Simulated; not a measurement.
# W2Ca4, ωPBEh: a self-consistent calculation at fixed positions

Program: an electronic-structure code (development build), plane waves with its own PAW datasets. The cell is a known structure type with other elements put in, at an estimated volume. It was generated, and needn't be a real material.

## Input

Lengths are in Å, energies in eV and positions fractional. Keys for the starting density, mixing and convergence are left out.

```yaml
crystal:
  lattice:
    - [0.0, 4.404935, 0.0]
    - [4.404935, 0.0, 0.0]
    - [2.202467, 2.202467, -7.696895]
  atoms:
    - { symbol: W, position: [0.1322, 0.1322, 0.7356] }
    - { symbol: Ca, position: [0.658, 0.658, 0.684] }
    - { symbol: Ca, position: [0.3238, 0.3238, 0.3524] }
    - { symbol: Ca, position: [0.5, 0.0, 0.0] }
    - { symbol: Ca, position: [0.0, 0.5, 0.0] }
    - { symbol: W, position: [0.8549, 0.8549, 0.2902] }
kpoints:
  mp_grid: { grid: [3, 3, 1], shift: [0, 0, 0] }
magnetization:
  spin_polarized: false
scf:
  occupations: { method: fermi_dirac }
hamiltonian:
  pseudopotentials: { kind: paw }
  xc: wpbeh
basis:
  ecutwfc: 420
```

## Result

The hybrid ran on the mesh above. Its free energy and density were then corrected to a 4×4×3 mesh, by adding the change that a PBE run showed between the two meshes.

- Free energy: -28013.9905 eV per cell, -4668.9984 eV per atom (its zero depends on the PAW datasets)
- Valence electrons: 68
- k-points at the start of the run: 4
- Spin: not polarised

Electrons near each atom are the smooth valence density's integral over a sphere (radii in Å: W 1.40, Ca 1.40). The spheres may overlap, only waves up to 11 Å⁻¹ are summed, and the values aren't ionic charges.

| Atom | Electrons |
|---|---|
| W 1 | 12.24 |
| Ca 2 | 8.59 |
| Ca 3 | 8.56 |
| Ca 4 | 8.72 |
| Ca 5 | 8.72 |
| W 6 | 12.13 |

Long-wave Fourier components of the smooth valence density, as its integral over the cell times exp(-iG·r), in electrons:

| h k l | d, Å | Re | Im |
|---|---|---|---|
| 0 0 1 | 7.697 | 4.63 | 1.40 |
| 0 1 0 | 4.235 | 5.78 | 0.10 |
| 0 1 1 | 4.235 | 5.76 | -0.09 |
| 1 0 0 | 4.235 | 5.78 | 0.10 |
| 1 0 1 | 4.235 | 5.76 | -0.09 |
| 0 0 2 | 3.848 | -10.3 | 4.36 |
| 0 1 2 | 3.342 | -1.78 | -0.36 |
| 1 0 2 | 3.342 | -1.78 | -0.36 |
| 0 1 -1 | 3.342 | -1.77 | 0.36 |
| 1 0 -1 | 3.342 | -1.77 | 0.36 |
| 1 1 1 | 3.115 | 14.9 | 0.00 |
| 1 -1 0 | 3.115 | 14.9 | 0.00 |
| 1 1 0 | 2.887 | -18.5 | -0.84 |
| 1 1 2 | 2.887 | -18.6 | 0.84 |

This state isn't known to be the ground state.
